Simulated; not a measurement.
# Au2I6Cs2, r2SCAN: a self-consistent calculation at fixed positions

Program: an electronic-structure code (development build), plane waves with its own PAW datasets. The cell is a known structure type with other elements put in, at an estimated volume, with no exact symmetry. It was generated, and needn't be a real material.

## Input

Lengths are in Å, energies in eV and positions fractional. Keys for the starting density, mixing and convergence are left out.

```yaml
crystal:
  lattice:
    - [-0.01371312, 7.90794065, -0.00992021]
    - [7.8740869, -0.01371312, 0.05350952]
    - [3.89113358, 3.95435297, -5.74042609]
  atoms:
    - { symbol: Au, position: [0.96865, 0.028484, 0.026096] }
    - { symbol: Au, position: [0.558588, 0.544078, 0.928236] }
    - { symbol: I, position: [0.223027, 0.220842, 0.011579] }
    - { symbol: I, position: [0.237637, 0.757986, 0.000663] }
    - { symbol: I, position: [0.738809, 0.754829, 0.081794] }
    - { symbol: I, position: [0.746697, 0.203175, 0.037681] }
    - { symbol: I, position: [0.715507, 0.703002, 0.574747] }
    - { symbol: I, position: [0.247498, 0.253852, 0.468666] }
    - { symbol: Cs, position: [0.755921, 0.204077, 0.531092] }
    - { symbol: Cs, position: [0.222214, 0.791433, 0.490323] }
kpoints:
  mp_grid: { grid: [3, 3, 3], shift: [0.0, 0.0, 0.5] }
magnetization:
  spin_polarized: false
scf:
  occupations: { method: fermi_dirac, width: 0.1144 }
  lower_state_search: "off"
hamiltonian:
  pseudopotentials: { kind: paw }
  xc: r2scan
basis:
  ecutwfc: 500
```

## Result

- Free energy: -82868.7193 eV per cell, -8286.8719 eV per atom (its zero depends on the PAW datasets)
- Energy extrapolated to zero smearing: -82868.7123 eV per cell
- Valence electrons: 158
- k-points at the start of the run: 14
- Spin: not polarised

Electrons near each atom are the smooth valence density's integral over a sphere (radii in Å: Au 1.40, I 1.40, Cs 1.40). The spheres may overlap, only waves up to 11 Å⁻¹ are summed, and the values aren't ionic charges.

| Atom | Electrons |
|---|---|
| Au 1 | 18.36 |
| Au 2 | 18.37 |
| I 3 | 15.24 |
| I 4 | 15.09 |
| I 5 | 15.19 |
| I 6 | 15.45 |
| I 7 | 15.87 |
| I 8 | 15.12 |
| Cs 9 | 6.69 |
| Cs 10 | 6.69 |

Long-wave Fourier components of the smooth valence density, as the integral over the cell of the density times exp(-iG·r), in electrons:

| h k l | d, Å | Re | Im |
|---|---|---|---|
| 0 1 0 | 6.542 | 7.61 | 1.90 |
| 1 0 1 | 6.528 | 2.10 | -2.41 |
| 1 0 0 | 6.513 | 1.56 | 9.20 |
| 0 1 1 | 6.460 | 3.14 | -10.4 |
| 0 0 1 | 5.762 | 46.7 | -2.56 |
| 1 -1 0 | 5.589 | 48.9 | 6.59 |
| 1 1 1 | 5.570 | 50.1 | 1.64 |
| 1 -1 1 | 4.035 | 13.2 | 10.1 |
| 1 1 0 | 4.021 | 11.4 | -14.3 |
| 1 -1 -1 | 3.989 | 7.12 | 4.90 |
| 1 1 2 | 3.989 | 19.2 | 5.42 |
| 2 0 1 | 3.954 | 12.5 | 3.95 |
| 0 2 1 | 3.937 | 13.0 | -5.30 |
| 0 1 -1 | 3.471 | 14.5 | 11.9 |

This state isn't known to be the ground state.
